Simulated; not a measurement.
# Zn4Cu2As4O16, a composed functional: a self-consistent calculation at fixed positions

Program: an electronic-structure code (development build), plane waves with its own PAW datasets. The cell is a slab in vacuum. It was generated, and needn't be a real material.

## Input

Lengths are in Å, energies in eV and positions fractional. Keys for the starting density, mixing and convergence are left out.

```yaml
crystal:
  lattice:
    - [8.787341, 0.0, 0.0]
    - [-2.324134, 7.57939, 0.0]
    - [0.0, 0.0, 21.55381433]
  atoms:
    - { symbol: Zn, position: [0.526714, 0.058268, 0.45979806] }
    - { symbol: Zn, position: [0.958956, 0.856305, 0.56904727] }
    - { symbol: Zn, position: [0.881453, 0.752419, 0.42889698] }
    - { symbol: Zn, position: [0.295331, 0.550921, 0.5336045] }
    - { symbol: Cu, position: [0.907155, 0.295511, 0.4974373] }
    - { symbol: Cu, position: [0.336519, 0.101586, 0.60563825] }
    - { symbol: As, position: [0.184128, 0.136293, 0.4728778] }
    - { symbol: As, position: [0.623197, 0.923555, 0.57935482] }
    - { symbol: As, position: [0.211696, 0.678578, 0.41482654] }
    - { symbol: As, position: [0.650408, 0.489062, 0.5220216] }
    - { symbol: O, position: [0.922626, 0.315009, 0.40231691] }
    - { symbol: O, position: [0.352845, 0.115358, 0.5125864] }
    - { symbol: O, position: [0.470482, 0.48835, 0.48675154] }
    - { symbol: O, position: [0.89799, 0.288572, 0.59174052] }
    - { symbol: O, position: [0.019662, 0.953826, 0.48042996] }
    - { symbol: O, position: [0.438783, 0.75064, 0.59470941] }
    - { symbol: O, position: [0.384323, 0.856655, 0.40469889] }
    - { symbol: O, position: [0.823341, 0.663825, 0.51305496] }
    - { symbol: O, position: [0.265365, 0.155571, 0.39608088] }
    - { symbol: O, position: [0.680288, 0.947877, 0.50337268] }
    - { symbol: O, position: [0.143632, 0.663456, 0.48497485] }
    - { symbol: O, position: [0.565498, 0.449704, 0.59515638] }
    - { symbol: O, position: [0.734198, 0.527374, 0.39436175] }
    - { symbol: O, position: [0.15544, 0.321351, 0.50556037] }
    - { symbol: O, position: [0.669337, 0.280678, 0.48783819] }
    - { symbol: O, position: [0.108227, 0.084783, 0.5996365] }
kpoints:
  mp_grid: { grid: [2, 3, 1], shift: [0.0, 0.5, 0.0] }
magnetization:
  spin_polarized: false
scf:
  occupations: { method: fermi_dirac, width: 0.0351 }
  lower_state_search: "off"
hamiltonian:
  pseudopotentials: { kind: paw }
  xc:
    exchange: { pbe: { weight: 1.0, kappa: 1.138, mu: 0.2061 } }
    correlation: lyp
efield:
  axis: 3
  dipole_correction: true
basis:
  ecutwfc: 420
```

## Result

- Free energy: -54982.6811 eV per cell, -2114.7185 eV per atom (its zero depends on the PAW datasets)
- Energy extrapolated to zero smearing: -54982.6311 eV per cell
- Valence electrons: 242
- k-points at the start of the run: 4
- Spin: not polarised

Electrons near each atom are the smooth valence density's integral over a sphere (radii in Å: Zn 1.40, Cu 1.40, As 1.40, O 0.95). The spheres may overlap, only waves up to 11 Å⁻¹ are summed, and the values aren't ionic charges.

| Atom | Electrons |
|---|---|
| Zn 1 | 11.37 |
| Zn 2 | 11.16 |
| Zn 3 | 11.30 |
| Zn 4 | 11.28 |
| Cu 5 | 18.33 |
| Cu 6 | 18.18 |
| As 7 | 16.01 |
| As 8 | 14.71 |
| As 9 | 15.20 |
| As 10 | 15.76 |
| O 11 | 5.23 |
| O 12 | 5.72 |
| O 13 | 5.66 |
| O 14 | 5.27 |
| O 15 | 5.78 |
| O 16 | 5.56 |
| O 17 | 5.62 |
| O 18 | 5.77 |
| O 19 | 5.50 |
| O 20 | 5.71 |
| O 21 | 5.81 |
| O 22 | 5.58 |
| O 23 | 5.27 |
| O 24 | 5.76 |
| O 25 | 5.65 |
| O 26 | 5.43 |

Long-wave Fourier components of the smooth valence density, as its integral over the cell times exp(-iG·r), in electrons:

| h k l | d, Å | Re | Im |
|---|---|---|---|
| 0 0 1 | 21.554 | -220 | 8.06 |
| 0 0 2 | 10.777 | 162 | -12.5 |
| 1 0 0 | 8.401 | 0.11 | -10.7 |
| 1 0 1 | 7.828 | -3.14 | -5.05 |
| 1 0 -1 | 7.828 | -0.33 | 19.4 |
| 0 1 0 | 7.579 | 14.4 | -12.4 |
| 0 0 3 | 7.185 | -89.3 | 11.2 |
| 0 1 1 | 7.150 | -3.29 | 25.0 |
| 0 1 -1 | 7.150 | -17.8 | -0.04 |
| 1 -1 0 | 6.686 | 1.73 | -17.8 |
| 1 0 2 | 6.626 | 9.72 | 21.7 |
| 1 0 -2 | 6.626 | 1.79 | -18.3 |
| 1 -1 1 | 6.386 | -3.65 | 26.1 |
| 1 -1 -1 | 6.386 | -0.38 | 2.08 |

This state isn't known to be the ground state.
